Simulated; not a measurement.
# CsI3Sn, a composed functional: a self-consistent calculation at fixed positions

Program: an electronic-structure code (development build), plane waves with its own PAW datasets. The cell matches entry 4117957 of the Crystallography Open Database, at 0.986 times its volume per atom.

## Input

Lengths are in Å, energies in eV and positions fractional. Keys for the starting density, mixing and convergence are left out.

```yaml
crystal:
  lattice:
    - [6.17589737, 0.0, 0.0]
    - [0.0, 6.17589737, 0.0]
    - [0.0, 0.0, 6.17589737]
  atoms:
    - { symbol: Cs, position: [0.0, 0.0, 0.0] }
    - { symbol: I, position: [0.0, 0.5, 0.5] }
    - { symbol: I, position: [0.5, 0.0, 0.5] }
    - { symbol: I, position: [0.5, 0.5, 0.0] }
    - { symbol: Sn, position: [0.5, 0.5, 0.5] }
kpoints:
  mp_grid: { grid: [3, 3, 3], shift: [0.5, 0.5, 0.5] }
magnetization:
  spin_polarized: false
scf:
  occupations: { method: methfessel_paxton, width: 0.012 }
  lower_state_search: "off"
hamiltonian:
  pseudopotentials: { kind: paw }
  xc: { exchange: { rpw86: 0.45, pbe: 0.55 }, correlation: pbe }
basis:
  ecutwfc: 420
```

## Result

- Free energy: -34356.2632 eV per cell, -6871.2526 eV per atom (its zero depends on the PAW datasets)
- Energy extrapolated to zero smearing: -34356.2632 eV per cell
- Valence electrons: 74
- k-points at the start of the run: 4
- Spin: not polarised

Electrons near each atom are the smooth valence density's integral over a sphere (radii in Å: Cs 1.40, I 1.40, Sn 1.40). The spheres may overlap, only waves up to 11 Å⁻¹ are summed, and the values aren't ionic charges.

| Atom | Electrons |
|---|---|
| Cs 1 | 6.64 |
| I 2 | 15.10 |
| I 3 | 15.10 |
| I 4 | 15.10 |
| Sn 5 | 12.02 |

Long-wave Fourier components of the smooth valence density, as its integral over the cell times exp(-iG·r), in electrons:

| h k l | d, Å | Re | Im |
|---|---|---|---|
| 0 0 1 | 6.176 | -20.1 | 0.00 |
| 0 1 0 | 6.176 | -20.1 | 0.00 |
| 1 0 0 | 6.176 | -20.1 | 0.00 |
| 0 1 1 | 4.367 | 2.31 | 0.00 |
| 0 1 -1 | 4.367 | 2.31 | 0.00 |
| 1 0 1 | 4.367 | 2.31 | 0.00 |
| 1 0 -1 | 4.367 | 2.31 | 0.00 |
| 1 1 0 | 4.367 | 2.31 | 0.00 |
| 1 -1 0 | 4.367 | 2.31 | 0.00 |
| 1 1 1 | 3.566 | 29.5 | 0.00 |
| 1 1 -1 | 3.566 | 29.5 | 0.00 |
| 1 -1 1 | 3.566 | 29.5 | 0.00 |
| 1 -1 -1 | 3.566 | 29.5 | 0.00 |
| 0 0 2 | 3.088 | 42.5 | 0.00 |

This state isn't known to be the ground state.
